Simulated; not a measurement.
# I4Ge2, PBE: a self-consistent calculation at fixed positions

Program: an electronic-structure code (development build), plane waves with its own PAW datasets. The cell is a known structure type with other elements put in, at an estimated volume. It was generated, and needn't be a real material.

## Input

Lengths are in Å, energies in eV and positions fractional. Keys for the starting density, mixing and convergence are left out.

```yaml
crystal:
  lattice:
    - [4.037965, 0.0, 0.0]
    - [2.018982, -3.898725, 0.0]
    - [0.0, 0.0, -13.978682]
  atoms:
    - { symbol: I, position: [0.53, 0.94, 0.741] }
    - { symbol: I, position: [0.47, 0.06, 0.241] }
    - { symbol: I, position: [0.207, 0.586, 0.0] }
    - { symbol: I, position: [0.793, 0.414, 0.5] }
    - { symbol: Ge, position: [0.664, 0.672, 0.62] }
    - { symbol: Ge, position: [0.336, 0.328, 0.12] }
kpoints:
  mp_grid: { grid: [5, 5, 2], shift: [0.0, 0.0, 0.5] }
magnetization:
  spin_polarized: false
scf:
  occupations: { method: fermi_dirac }
  lower_state_search: "off"
hamiltonian:
  pseudopotentials: { kind: paw }
  xc: pbe
basis:
  ecutwfc: 420
```

## Result

- Free energy: -38623.6278 eV per cell, -6437.2713 eV per atom (its zero depends on the PAW datasets)
- Energy extrapolated to zero smearing: -38623.5441 eV per cell
- Valence electrons: 96
- k-points at the start of the run: 9
- Spin: not polarised

Electrons near each atom are the smooth valence density's integral over a sphere (radii in Å: I 1.40, Ge 1.40). The spheres may overlap, only waves up to 11 Å⁻¹ are summed, and the values aren't ionic charges.

| Atom | Electrons |
|---|---|
| I 1 | 15.49 |
| I 2 | 15.49 |
| I 3 | 15.55 |
| I 4 | 15.55 |
| Ge 5 | 14.50 |
| Ge 6 | 14.50 |

Long-wave Fourier components of the smooth valence density, as its integral over the cell times exp(-iG·r), in electrons:

| h k l | d, Å | Re | Im |
|---|---|---|---|
| 0 0 2 | 6.989 | 1.80 | -29.1 |
| 0 1 0 | 3.899 | -8.63 | 0.00 |
| 0 1 1 | 3.755 | -21.8 | -2.19 |
| 0 1 -1 | 3.755 | 21.8 | -2.19 |
| 1 0 0 | 3.586 | -27.4 | 0.00 |
| 1 1 0 | 3.586 | -27.4 | 0.00 |
| 0 0 4 | 3.495 | 24.1 | 2.47 |
| 1 0 1 | 3.473 | -16.5 | -35.0 |
| 1 0 -1 | 3.473 | 16.5 | -35.0 |
| 1 1 1 | 3.473 | 16.5 | 35.0 |
| 1 1 -1 | 3.473 | -16.5 | 35.0 |
| 0 1 2 | 3.405 | -40.2 | 7.33 |
| 0 1 -2 | 3.405 | -40.2 | -7.33 |
| 1 0 2 | 3.190 | 25.6 | 12.6 |

This state isn't known to be the ground state.
